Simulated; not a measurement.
# PLiSe3Zn, PBE: a self-consistent calculation at fixed positions

Program: an electronic-structure code (development build), plane waves with its own PAW datasets. The cell is a crystal's, with a point defect. It was generated, and needn't be a real material.

## Input

Lengths are in Å, energies in eV and positions fractional. Keys for the starting density, mixing and convergence are left out.

```yaml
crystal:
  lattice:
    - [0.007155, 5.897806, -0.009599]
    - [5.899882, 0.007155, 0.00822]
    - [2.947134, 2.959937, -4.589745]
  atoms:
    - { symbol: P, position: [0.725168, 0.241967, 0.504075] }
    - { symbol: Li, position: [0.457978, 0.502212, 0.009053] }
    - { symbol: Se, position: [0.455556, 0.931995, 0.700663] }
    - { symbol: Se, position: [0.103786, 0.108629, 0.285148] }
    - { symbol: Se, position: [0.681485, 0.645365, 0.223969] }
    - { symbol: Zn, position: [0.018651, 0.050157, 0.953248] }
kpoints:
  mp_grid: { grid: [4, 4, 4], shift: [0.5, 0.5, 0.0] }
magnetization:
  spin_polarized: false
scf:
  occupations: { method: fermi_dirac }
  lower_state_search: "off"
hamiltonian:
  pseudopotentials: { kind: paw }
  xc: pbe
basis:
  ecutwfc: 420
```

## Result

- Free energy: -20686.2992 eV per cell, -3447.7165 eV per atom (its zero depends on the PAW datasets)
- Energy extrapolated to zero smearing: -20686.2799 eV per cell
- Valence electrons: 68
- k-points at the start of the run: 32
- Spin: not polarised

Electrons near each atom are the smooth valence density's integral over a sphere (radii in Å: P 1.39, Li 1.40, Se 1.40, Zn 1.40). The spheres may overlap, only waves up to 11 Å⁻¹ are summed, and the values aren't ionic charges.

| Atom | Electrons |
|---|---|
| P 1 | 5.41 |
| Li 2 | 2.83 |
| Se 3 | 15.61 |
| Se 4 | 15.06 |
| Se 5 | 15.11 |
| Zn 6 | 11.13 |

Long-wave Fourier components of the smooth valence density, as its integral over the cell times exp(-iG·r), in electrons:

| h k l | d, Å | Re | Im |
|---|---|---|---|
| 0 1 0 | 4.969 | 22.3 | 1.45 |
| 1 0 1 | 4.969 | 16.7 | -14.5 |
| 0 1 1 | 4.957 | -2.76 | 15.0 |
| 1 0 0 | 4.954 | -0.55 | 1.86 |
| 0 0 1 | 4.589 | 3.80 | -10.7 |
| 1 1 1 | 4.176 | -5.41 | -4.32 |
| 1 -1 0 | 4.166 | 21.5 | 1.59 |
| 1 -1 1 | 3.091 | 10.3 | -28.6 |
| 1 1 2 | 3.089 | 18.6 | 34.2 |
| 1 1 0 | 3.088 | 0.23 | -30.5 |
| 1 -1 -1 | 3.078 | 18.5 | 31.1 |
| 0 2 1 | 2.950 | -20.1 | 2.66 |
| 2 0 1 | 2.949 | -16.7 | 13.7 |
| 1 0 2 | 2.719 | 14.0 | 14.2 |

This state isn't known to be the ground state.
